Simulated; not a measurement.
# As3Tb, HSE06: a self-consistent calculation at fixed positions

Program: an electronic-structure code (development build), plane waves with its own PAW datasets. The cell is a known structure type with other elements put in, at an estimated volume. It was generated, and needn't be a real material.

## Input

Lengths are in Å, energies in eV and positions fractional. Keys for the starting density, mixing and convergence are left out.

```yaml
crystal:
  lattice:
    - [4.326089, 0.0, 0.0]
    - [0.0, 4.326089, 0.0]
    - [0.0, 0.0, 4.326089]
  atoms:
    - { symbol: As, position: [0.0, 0.5, 0.5] }
    - { symbol: As, position: [0.5, 0.0, 0.5] }
    - { symbol: As, position: [0.5, 0.5, 0.0] }
    - { symbol: Tb, position: [0.0, 0.0, 0.0] }
kpoints:
  mp_grid: { grid: [3, 3, 3], shift: [0, 0, 0] }
magnetization:
  spin_polarized: false
scf:
  occupations: { method: fermi_dirac, width: 0.0639 }
hamiltonian:
  pseudopotentials: { kind: paw }
  xc: hse06
basis:
  ecutwfc: 420
```

## Result

The hybrid ran on the mesh above. Its free energy and density were then corrected to a 4×4×4 mesh, by adding the change that a PBE run showed between the two meshes.

- Free energy: -24512.0500 eV per cell, -6128.0125 eV per atom (its zero depends on the PAW datasets)
- Valence electrons: 64
- Spin: not polarised

Electrons near each atom are the smooth valence density's integral over a sphere (radii in Å: As 1.40, Tb 1.40). The spheres may overlap, only waves up to 11 Å⁻¹ are summed, and the values aren't ionic charges.

| Atom | Electrons |
|---|---|
| As 1 | 13.93 |
| As 2 | 13.93 |
| As 3 | 13.93 |
| Tb 4 | 16.74 |

Long-wave Fourier components of the smooth valence density, as its integral over the cell times exp(-iG·r), in electrons:

| h k l | d, Å | Re | Im |
|---|---|---|---|
| 0 0 1 | 4.326 | 2.26 | 0.00 |
| 0 1 0 | 4.326 | 2.26 | 0.00 |
| 1 0 0 | 4.326 | 2.26 | 0.00 |
| 0 1 1 | 3.059 | 1.48 | 0.00 |
| 0 1 -1 | 3.059 | 1.48 | 0.00 |
| 1 0 1 | 3.059 | 1.48 | 0.00 |
| 1 0 -1 | 3.059 | 1.48 | 0.00 |
| 1 1 0 | 3.059 | 1.48 | 0.00 |
| 1 -1 0 | 3.059 | 1.48 | 0.00 |
| 1 1 1 | 2.498 | 36.0 | 0.00 |
| 1 1 -1 | 2.498 | 36.0 | 0.00 |
| 1 -1 1 | 2.498 | 36.0 | 0.00 |
| 1 -1 -1 | 2.498 | 36.0 | 0.00 |
| 0 0 2 | 2.163 | 31.4 | 0.00 |

This state isn't known to be the ground state.
